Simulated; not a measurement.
# I2La2, r2SCAN: a self-consistent calculation at fixed positions

Program: an electronic-structure code (development build), plane waves with its own PAW datasets. The cell is a crystal's, with a point defect. It was generated, and needn't be a real material.

## Input

Lengths are in Å, energies in eV and positions fractional. Keys for the starting density, mixing and convergence are left out.

```yaml
crystal:
  lattice:
    - [3.834192, -0.023611, 0.009663]
    - [-1.937544, 3.314809, -0.006076]
    - [0.023883, -0.003553, 9.440259]
  atoms:
    - { symbol: I, position: [0.232068, 0.632491, 0.274538] }
    - { symbol: La, position: [0.577001, 0.228711, 0.753808] }
    - { symbol: I, position: [0.976626, 0.001899, 0.017132] }
    - { symbol: La, position: [0.961692, 0.956927, 0.473242] }
kpoints:
  mp_grid: { grid: [6, 5, 2], shift: [0.0, 0.0, 0.0] }
magnetization:
  spin_polarized: false
scf:
  occupations: { method: fermi_dirac }
  lower_state_search: "off"
hamiltonian:
  pseudopotentials: { kind: paw }
  xc: r2scan
basis:
  ecutwfc: 500
```

## Result

- Free energy: -27587.2258 eV per cell, -6896.8064 eV per atom (its zero depends on the PAW datasets)
- Energy extrapolated to zero smearing: -27587.1747 eV per cell
- Valence electrons: 56
- k-points at the start of the run: 32
- Spin: not polarised

Electrons near each atom are the smooth valence density's integral over a sphere (radii in Å: I 1.40, La 1.40). The spheres may overlap, only waves up to 11 Å⁻¹ are summed, and the values aren't ionic charges.

| Atom | Electrons |
|---|---|
| I 1 | 15.37 |
| La 2 | 8.28 |
| I 3 | 15.21 |
| La 4 | 8.50 |

Long-wave Fourier components of the smooth valence density, as its integral over the cell times exp(-iG·r), in electrons:

| h k l | d, Å | Re | Im |
|---|---|---|---|
| 0 0 1 | 9.440 | 4.05 | -9.38 |
| 0 0 2 | 4.720 | 0.12 | 3.81 |
| 1 -1 0 | 3.334 | 3.98 | 4.29 |
| 0 1 0 | 3.303 | 8.68 | 4.74 |
| 1 0 0 | 3.298 | 12.5 | -6.08 |
| 1 -1 1 | 3.148 | 17.1 | 4.85 |
| 0 0 3 | 3.147 | 10.8 | -0.31 |
| 1 -1 -1 | 3.139 | -2.31 | -3.47 |
| 0 1 -1 | 3.118 | -4.41 | -8.36 |
| 1 0 1 | 3.118 | -5.95 | -4.41 |
| 0 1 1 | 3.117 | 19.5 | 3.09 |
| 1 0 -1 | 3.110 | 17.8 | 8.90 |
| 1 -1 2 | 2.729 | 20.0 | -4.34 |
| 1 -1 -2 | 2.717 | 22.2 | 2.13 |

This state isn't known to be the ground state.
